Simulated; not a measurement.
# CsF6Bi, PBE: a self-consistent calculation at fixed positions

Program: an electronic-structure code (development build), plane waves with its own PAW datasets. The cell is strained, with displaced atoms. It was generated, and needn't be a real material.

## Input

Lengths are in Å, energies in eV and positions fractional. Keys for the starting density, mixing and convergence are left out.

```yaml
crystal:
  lattice:
    - [4.190629, 2.300287, 2.841429]
    - [-4.104918, 2.179114, 2.818785]
    - [-0.062084, -4.358868, 2.730054]
  atoms:
    - { symbol: Cs, position: [0.499111, 0.492137, 0.50592] }
    - { symbol: F, position: [0.710262, 0.784431, 0.09929] }
    - { symbol: F, position: [0.091116, 0.714511, 0.795468] }
    - { symbol: F, position: [0.787881, 0.110233, 0.705617] }
    - { symbol: F, position: [0.289471, 0.208002, 0.886729] }
    - { symbol: F, position: [0.882271, 0.280577, 0.211962] }
    - { symbol: F, position: [0.199752, 0.886574, 0.276806] }
    - { symbol: Bi, position: [0.00438, 0.994499, 0.000807] }
kpoints:
  mp_grid: { grid: [4, 4, 4], shift: [0.5, 0.5, 0.0] }
magnetization:
  spin_polarized: false
scf:
  occupations: { method: fermi_dirac }
  lower_state_search: "off"
hamiltonian:
  pseudopotentials: { kind: paw }
  xc: pbe
basis:
  ecutwfc: 420
```

## Result

- Free energy: -22918.0418 eV per cell, -2864.7552 eV per atom (its zero depends on the PAW datasets)
- Energy extrapolated to zero smearing: -22918.0418 eV per cell
- Valence electrons: 66
- k-points at the start of the run: 32
- Spin: not polarised

Electrons near each atom are the smooth valence density's integral over a sphere (radii in Å: Cs 1.40, F 0.96, Bi 1.40). The spheres may overlap, only waves up to 11 Å⁻¹ are summed, and the values aren't ionic charges.

| Atom | Electrons |
|---|---|
| Cs 1 | 6.70 |
| F 2 | 6.71 |
| F 3 | 6.72 |
| F 4 | 6.67 |
| F 5 | 6.71 |
| F 6 | 6.66 |
| F 7 | 6.75 |
| Bi 8 | 13.52 |

Long-wave Fourier components of the smooth valence density, as the integral over the cell of the density times exp(-iG·r), in electrons:

| h k l | d, Å | Re | Im |
|---|---|---|---|
| 1 0 0 | 5.482 | 16.1 | 0.72 |
| 0 1 0 | 5.371 | 15.8 | 0.20 |
| 0 0 1 | 5.111 | 16.0 | 0.39 |
| 1 -1 0 | 4.146 | 11.2 | -1.82 |
| 1 0 -1 | 3.934 | 10.6 | -0.26 |
| 0 1 -1 | 3.836 | 10.0 | 1.69 |
| 1 1 0 | 3.587 | 16.2 | 0.99 |
| 0 1 1 | 3.582 | 16.0 | 1.41 |
| 1 0 1 | 3.569 | 15.5 | -0.73 |
| 1 -1 -1 | 3.253 | 11.1 | -1.93 |
| 1 -1 1 | 3.188 | 11.7 | -0.59 |
| 1 1 -1 | 3.100 | 10.9 | 1.27 |
| 1 1 1 | 2.796 | -19.2 | -1.99 |
| 2 0 0 | 2.741 | -5.83 | -0.61 |

This state isn't known to be the ground state.
